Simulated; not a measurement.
# ScAu, PBE: a self-consistent calculation at fixed positions

Program: an electronic-structure code (development build), plane waves with its own PAW datasets. The cell matches entry 1510291 of the Crystallography Open Database, at 0.998 times its volume per atom.

## Input

Lengths are in Å, energies in eV and positions fractional. Keys for the starting density, mixing and convergence are left out.

```yaml
crystal:
  lattice:
    - [3.367633, 0.0, 0.0]
    - [0.0, 3.367633, 0.0]
    - [0.0, 0.0, 3.367633]
  atoms:
    - { symbol: Sc, position: [0.5, 0.5, 0.5] }
    - { symbol: Au, position: [0.0, 0.0, 0.0] }
kpoints:
  mp_grid: { grid: [5, 5, 5], shift: [0.5, 0.5, 0.5] }
magnetization:
  spin_polarized: false
scf:
  occupations: { method: fermi_dirac }
  lower_state_search: "off"
hamiltonian:
  pseudopotentials: { kind: paw }
  xc: pbe
basis:
  ecutwfc: 420
```

## Result

- Free energy: -15286.7191 eV per cell, -7643.3596 eV per atom (its zero depends on the PAW datasets)
- Energy extrapolated to zero smearing: -15286.6767 eV per cell
- Valence electrons: 30
- k-points at the start of the run: 10
- Spin: not polarised

Electrons near each atom are the smooth valence density's integral over a sphere (radii in Å: Sc 1.40, Au 1.40). The spheres may overlap, only waves up to 11 Å⁻¹ are summed, and the values aren't ionic charges.

| Atom | Electrons |
|---|---|
| Sc 1 | 9.55 |
| Au 2 | 17.95 |

Long-wave Fourier components of the smooth valence density, as its integral over the cell times exp(-iG·r), in electrons:

| h k l | d, Å | Re | Im |
|---|---|---|---|
| 0 0 1 | 3.368 | 5.97 | 0.00 |
| 0 1 0 | 3.368 | 5.97 | 0.00 |
| 1 0 0 | 3.368 | 5.97 | 0.00 |
| 0 1 1 | 2.381 | 14.1 | 0.00 |
| 0 1 -1 | 2.381 | 14.1 | 0.00 |
| 1 0 1 | 2.381 | 14.1 | 0.00 |
| 1 0 -1 | 2.381 | 14.1 | 0.00 |
| 1 1 0 | 2.381 | 14.1 | 0.00 |
| 1 -1 0 | 2.381 | 14.1 | 0.00 |
| 1 1 1 | 1.944 | 2.66 | 0.00 |
| 1 1 -1 | 1.944 | 2.66 | 0.00 |
| 1 -1 1 | 1.944 | 2.66 | 0.00 |
| 1 -1 -1 | 1.944 | 2.66 | 0.00 |
| 0 0 2 | 1.684 | 8.06 | 0.00 |

This state isn't known to be the ground state.
